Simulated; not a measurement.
# TeRb2Cl6, PBE with spin-orbit coupling: a self-consistent calculation at fixed positions

Program: an electronic-structure code (development build), plane waves with its own PAW datasets. The cell is a known structure type with other elements put in, at an estimated volume. It was generated, and needn't be a real material.

## Input

Lengths are in Å, energies in eV and positions fractional. Keys for the starting density, mixing and convergence are left out.

```yaml
crystal:
  lattice:
    - [0.0, 5.223883, 5.223883]
    - [5.223883, 0.0, 5.223883]
    - [5.223883, 5.223883, 0.0]
  atoms:
    - { symbol: Te, position: [0.0, 0.0, 0.0] }
    - { symbol: Rb, position: [0.25, 0.25, 0.25] }
    - { symbol: Rb, position: [0.75, 0.75, 0.75] }
    - { symbol: Cl, position: [0.755, 0.245, 0.245] }
    - { symbol: Cl, position: [0.245, 0.755, 0.245] }
    - { symbol: Cl, position: [0.245, 0.755, 0.755] }
    - { symbol: Cl, position: [0.755, 0.245, 0.755] }
    - { symbol: Cl, position: [0.245, 0.245, 0.755] }
    - { symbol: Cl, position: [0.755, 0.755, 0.245] }
kpoints:
  mp_grid: { grid: [3, 3, 3], shift: [0.0, 0.0, 0.0] }
magnetization:
  noncollinear: true
  spin_orbit: true
scf:
  occupations: { method: fermi_dirac }
hamiltonian:
  pseudopotentials: { kind: paw_fr }
  xc: pbe
basis:
  ecutwfc: 420
```

## Result

- Free energy: -20006.9597 eV per cell, -2222.9955 eV per atom (its zero depends on the PAW datasets)
- Energy extrapolated to zero smearing: -20006.9597 eV per cell
- Valence electrons: 76
- k-points at the start of the run: 4
- Spin: spinor wavefunctions, with every site's spin moment under 0.01 μB

Electrons near each atom are the smooth valence density's integral over a sphere (radii in Å: Te 1.40, Rb 1.40, Cl 1.28). The spheres may overlap, only waves up to 11 Å⁻¹ are summed, and the values aren't ionic charges.

| Atom | Electrons |
|---|---|
| Te 1 | 13.83 |
| Rb 2 | 7.43 |
| Rb 3 | 7.43 |
| Cl 4 | 6.18 |
| Cl 5 | 6.18 |
| Cl 6 | 6.18 |
| Cl 7 | 6.18 |
| Cl 8 | 6.18 |
| Cl 9 | 6.18 |

Long-wave Fourier components of the smooth valence density, as its integral over the cell times exp(-iG·r), in electrons:

| h k l | d, Å | Re | Im |
|---|---|---|---|
| 0 0 1 | 6.032 | 14.5 | 0.00 |
| 0 1 0 | 6.032 | 14.5 | 0.00 |
| 1 0 0 | 6.032 | 14.5 | 0.00 |
| 1 1 1 | 6.032 | 14.5 | 0.00 |
| 0 1 1 | 5.224 | 10.8 | 0.00 |
| 1 0 1 | 5.224 | 10.8 | 0.00 |
| 1 1 0 | 5.224 | 10.8 | 0.00 |
| 0 1 -1 | 3.694 | 12.1 | 0.00 |
| 1 0 -1 | 3.694 | 12.1 | 0.00 |
| 1 1 2 | 3.694 | 12.1 | 0.00 |
| 1 2 1 | 3.694 | 12.1 | 0.00 |
| 1 -1 0 | 3.694 | 12.1 | 0.00 |
| 2 1 1 | 3.694 | 12.1 | 0.00 |
| 0 1 2 | 3.150 | 9.32 | 0.00 |

This state isn't known to be the ground state.
